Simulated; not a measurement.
# Mg2Zn6, r2SCAN: a self-consistent calculation at fixed positions

Program: an electronic-structure code (development build), plane waves with its own PAW datasets. The cell is a known structure type with other elements put in, at an estimated volume. It was generated, and needn't be a real material.

## Input

Lengths are in Å, energies in eV and positions fractional. Keys for the starting density, mixing and convergence are left out.

```yaml
crystal:
  lattice:
    - [5.473495, 0.0, 0.0]
    - [-2.736748, 4.740186, 0.0]
    - [0.0, 0.0, 4.429812]
  atoms:
    - { symbol: Mg, position: [0.3333, 0.6667, 0.25] }
    - { symbol: Mg, position: [0.6666, 0.3333, 0.75] }
    - { symbol: Zn, position: [0.833, 0.666, 0.25] }
    - { symbol: Zn, position: [0.167, 0.833, 0.75] }
    - { symbol: Zn, position: [0.334, 0.167, 0.25] }
    - { symbol: Zn, position: [0.167, 0.334, 0.75] }
    - { symbol: Zn, position: [0.833, 0.167, 0.25] }
    - { symbol: Zn, position: [0.666, 0.833, 0.75] }
kpoints:
  mp_grid: { grid: [4, 4, 4], shift: [0.0, 0.0, 0.0] }
magnetization:
  spin_polarized: false
scf:
  occupations: { method: fermi_dirac }
  lower_state_search: "off"
hamiltonian:
  pseudopotentials: { kind: paw }
  xc: r2scan
basis:
  ecutwfc: 500
```

## Result

- Free energy: -23807.1439 eV per cell, -2975.8930 eV per atom (its zero depends on the PAW datasets)
- Energy extrapolated to zero smearing: -23807.1144 eV per cell
- Valence electrons: 92
- k-points at the start of the run: 21
- Spin: not polarised

Electrons near each atom are the smooth valence density's integral over a sphere (radii in Å: Mg 1.40, Zn 1.40). The spheres may overlap, only waves up to 11 Å⁻¹ are summed, and the values aren't ionic charges.

| Atom | Electrons |
|---|---|
| Mg 1 | 9.22 |
| Mg 2 | 9.22 |
| Zn 3 | 11.45 |
| Zn 4 | 11.45 |
| Zn 5 | 11.45 |
| Zn 6 | 11.45 |
| Zn 7 | 11.45 |
| Zn 8 | 11.45 |

Long-wave Fourier components of the smooth valence density, as its integral over the cell times exp(-iG·r), in electrons:

| h k l | d, Å | Re | Im |
|---|---|---|---|
| 0 1 0 | 4.740 | 1.64 | 0.00 |
| 1 0 0 | 4.740 | 1.64 | 0.00 |
| 1 -1 0 | 4.740 | 1.64 | 0.00 |
| 0 1 1 | 3.236 | -2.62 | 0.00 |
| 0 1 -1 | 3.236 | 2.62 | 0.00 |
| 1 0 1 | 3.236 | 2.62 | 0.00 |
| 1 0 -1 | 3.236 | -2.62 | 0.00 |
| 1 -1 1 | 3.236 | -2.62 | 0.00 |
| 1 -1 -1 | 3.236 | 2.62 | 0.00 |
| 1 1 0 | 2.737 | -2.46 | 0.00 |
| 1 -2 0 | 2.737 | -2.46 | 0.00 |
| 2 -1 0 | 2.737 | -2.46 | 0.01 |
| 0 2 0 | 2.370 | -28.1 | 0.00 |
| 2 0 0 | 2.370 | -28.1 | 0.00 |

This state isn't known to be the ground state.
